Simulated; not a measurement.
# Ti2Si4, r2SCAN with spin-orbit coupling: a self-consistent calculation at fixed positions

Program: an electronic-structure code (development build), plane waves with its own PAW datasets. The cell is strained, with displaced atoms. It was generated, and needn't be a real material.

## Input

Lengths are in Å, energies in eV and positions fractional. Keys for the starting density, mixing and convergence are left out.

```yaml
crystal:
  lattice:
    - [-4.342865, 4.803748, -0.217311]
    - [2.414144, 0.018487, 4.779756]
    - [2.223842, 2.450434, 0.102556]
  atoms:
    - { symbol: Ti, position: [0.003671, 0.00975, 0.991699], spin: 1, spin_axis: [0.67172, 0.74016, 0.03098] }
    - { symbol: Ti, position: [0.509153, 0.979362, 0.001901], spin: 1, spin_axis: [0.67172, 0.74016, 0.03098] }
    - { symbol: Si, position: [0.141962, 0.604848, 0.688899] }
    - { symbol: Si, position: [0.650006, 0.634709, 0.681497] }
    - { symbol: Si, position: [0.328196, 0.345711, 0.31927] }
    - { symbol: Si, position: [0.821171, 0.361583, 0.327545] }
kpoints:
  mp_grid: { grid: [3, 4, 6], shift: [0.0, 0.5, 0.5] }
magnetization:
  noncollinear: true
  spin_orbit: true
scf:
  occupations: { method: fermi_dirac, width: 0.0692 }
hamiltonian:
  pseudopotentials: { kind: paw_fr }
  xc: r2scan
basis:
  ecutwfc: 500
```

## Result

- Free energy: -7563.1145 eV per cell, -1260.5191 eV per atom (its zero depends on the PAW datasets)
- Energy extrapolated to zero smearing: -7563.0849 eV per cell
- Valence electrons: 40
- k-points at the start of the run: 72
- Spin: spinor wavefunctions, with every site's spin moment under 0.01 μB

Electrons near each atom are the smooth valence density's integral over a sphere (radii in Å: Ti 1.40, Si 1.40). The spheres may overlap, only waves up to 11 Å⁻¹ are summed, and the values aren't ionic charges.

| Atom | Electrons |
|---|---|
| Ti 1 | 10.75 |
| Ti 2 | 10.74 |
| Si 3 | 3.32 |
| Si 4 | 3.35 |
| Si 5 | 3.36 |
| Si 6 | 3.38 |

Long-wave Fourier components of the smooth valence density, as its integral over the cell times exp(-iG·r), in electrons:

| h k l | d, Å | Re | Im |
|---|---|---|---|
| 1 0 0 | 5.949 | 0.02 | 0.51 |
| 0 1 0 | 4.658 | 12.6 | 0.09 |
| 1 -1 0 | 4.638 | 0.28 | 2.16 |
| 0 1 1 | 3.168 | 13.2 | 0.74 |
| 1 1 0 | 3.128 | -0.38 | -1.20 |
| 2 -1 0 | 3.110 | 13.0 | -1.92 |
| 0 0 1 | 3.036 | 12.8 | 0.38 |
| 1 0 1 | 3.002 | 0.00 | 0.72 |
| 2 0 0 | 2.975 | 12.5 | -1.54 |
| 1 -1 -1 | 2.819 | 0.32 | 1.19 |
| 1 1 1 | 2.774 | 0.06 | -0.69 |
| 1 -2 0 | 2.525 | 0.48 | 2.53 |
| 1 0 -1 | 2.481 | 0.00 | -0.27 |
| 2 0 1 | 2.426 | 13.5 | -0.43 |

This state isn't known to be the ground state.
